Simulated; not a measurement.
# Ag2YIn, a composed functional: a self-consistent calculation at fixed positions

Program: an electronic-structure code (development build), plane waves with its own PAW datasets. The cell matches entry 1509655 of the Crystallography Open Database, at 0.990 times its volume per atom.

## Input

Lengths are in Å, energies in eV and positions fractional. Keys for the starting density, mixing and convergence are left out.

```yaml
crystal:
  lattice:
    - [0.0, 3.445494, 3.445494]
    - [3.445494, 0.0, 3.445494]
    - [3.445494, 3.445494, 0.0]
  atoms:
    - { symbol: Ag, position: [0.25, 0.25, 0.25] }
    - { symbol: Ag, position: [0.75, 0.75, 0.75] }
    - { symbol: "Y", position: [0.5, 0.5, 0.5] }
    - { symbol: In, position: [0.0, 0.0, 0.0] }
kpoints:
  mp_grid: { grid: [3, 3, 3], shift: [0, 0, 0] }
magnetization:
  spin_polarized: false
scf:
  occupations: { method: methfessel_paxton, width: 0.062 }
hamiltonian:
  pseudopotentials: { kind: paw }
  xc:
    exchange: hjs_pbesol
    correlation: pbesol
    exx: { coeff: 0.15, omega: 0.182 }
basis:
  ecutwfc: 420
```

## Result

The hybrid ran on the mesh above. Its free energy and density were then corrected to a 5×5×5 mesh, by adding the change that a PBEsol run showed between the two meshes.

- Free energy: -24417.4667 eV per cell, -6104.3667 eV per atom (its zero depends on the PAW datasets)
- Valence electrons: 62
- k-points at the start of the run: 4
- Spin: not polarised

Electrons near each atom are the smooth valence density's integral over a sphere (radii in Å: Ag 1.40, Y 1.40, In 1.40). The spheres may overlap, only waves up to 11 Å⁻¹ are summed, and the values aren't ionic charges.

| Atom | Electrons |
|---|---|
| Ag 1 | 18.17 |
| Ag 2 | 18.17 |
| Y 3 | 8.88 |
| In 4 | 11.51 |

Long-wave Fourier components of the smooth valence density, as the integral over the cell of the density times exp(-iG·r), in electrons:

| h k l | d, Å | Re | Im |
|---|---|---|---|
| 0 0 1 | 3.978 | 2.47 | 0.00 |
| 0 1 0 | 3.978 | 2.47 | 0.00 |
| 1 0 0 | 3.978 | 2.47 | 0.00 |
| 1 1 1 | 3.978 | 2.47 | 0.00 |
| 0 1 1 | 3.446 | -13.2 | 0.00 |
| 1 0 1 | 3.446 | -13.2 | 0.00 |
| 1 1 0 | 3.446 | -13.2 | 0.00 |
| 0 1 -1 | 2.436 | 31.1 | 0.00 |
| 1 0 -1 | 2.436 | 31.1 | 0.00 |
| 1 1 2 | 2.436 | 31.1 | 0.00 |
| 1 2 1 | 2.436 | 31.1 | 0.00 |
| 1 -1 0 | 2.436 | 31.1 | 0.00 |
| 2 1 1 | 2.436 | 31.1 | 0.00 |
| 0 1 2 | 2.078 | 1.92 | 0.00 |

This state isn't known to be the ground state.
